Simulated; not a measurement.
# Be2Li2P2, a composed functional: a self-consistent calculation at fixed positions

Program: an electronic-structure code (development build), plane waves with its own PAW datasets. The cell is a known structure type with other elements put in, then strained and with its atoms displaced. It was generated, and needn't be a real material.

## Input

Lengths are in Å, energies in eV and positions fractional. Keys for the starting density, mixing and convergence are left out.

```yaml
crystal:
  lattice:
    - [3.86833, 0.009594, -0.045931]
    - [-1.925857, 3.291463, 0.044524]
    - [-0.074514, 0.040385, 6.202726]
  atoms:
    - { symbol: Be, position: [0.32952, 0.670247, 0.001561] }
    - { symbol: Be, position: [0.662674, 0.342618, 0.508716] }
    - { symbol: Li, position: [0.002865, 0.025678, 0.159942] }
    - { symbol: Li, position: [0.007313, 0.004196, 0.648501] }
    - { symbol: P, position: [0.341816, 0.668422, 0.383372] }
    - { symbol: P, position: [0.668392, 0.312839, 0.889336] }
kpoints:
  mp_grid: { grid: [5, 6, 3], shift: [0.5, 0.5, 0.5] }
magnetization:
  spin_polarized: false
scf:
  occupations: { method: gaussian, width: 0.0688 }
  lower_state_search: "off"
hamiltonian:
  pseudopotentials: { kind: paw }
  xc:
    exchange: { pbe: { weight: 1.0, kappa: 1.243, mu: 0.1354 } }
    correlation: pbesol
basis:
  ecutwfc: 420
```

## Result

- Free energy: -2079.0035 eV per cell, -346.5006 eV per atom (its zero depends on the PAW datasets)
- Energy extrapolated to zero smearing: -2079.0035 eV per cell
- Valence electrons: 20
- k-points at the start of the run: 45
- Spin: not polarised

Electrons near each atom are the smooth valence density's integral over a sphere (radii in Å: Be 1.31, Li 1.40, P 1.39). The spheres may overlap, only waves up to 11 Å⁻¹ are summed, and the values aren't ionic charges.

| Atom | Electrons |
|---|---|
| Be 1 | 1.94 |
| Be 2 | 1.90 |
| Li 3 | 2.93 |
| Li 4 | 2.91 |
| P 5 | 4.59 |
| P 6 | 4.60 |

Long-wave Fourier components of the smooth valence density, as the integral over the cell of the density times exp(-iG·r), in electrons:

| h k l | d, Å | Re | Im |
|---|---|---|---|
| 0 0 1 | 6.201 | -0.05 | -0.15 |
| 1 0 0 | 3.343 | 0.86 | -0.06 |
| 1 -1 0 | 3.328 | 0.80 | 0.45 |
| 0 1 0 | 3.296 | 1.23 | -0.47 |
| 0 0 2 | 3.100 | 0.41 | 0.22 |
| 1 -1 -1 | 2.966 | -2.67 | -0.92 |
| 1 0 -1 | 2.960 | 1.94 | 1.41 |
| 0 1 1 | 2.926 | 1.88 | -1.51 |
| 1 0 1 | 2.926 | -1.95 | 1.37 |
| 1 -1 1 | 2.900 | 1.73 | -1.31 |
| 0 1 -1 | 2.895 | -1.75 | -1.63 |
| 1 -1 -2 | 2.300 | -1.49 | 3.60 |
| 1 0 -2 | 2.289 | -1.29 | 3.76 |
| 0 1 2 | 2.273 | -1.59 | -3.41 |

This state isn't known to be the ground state.
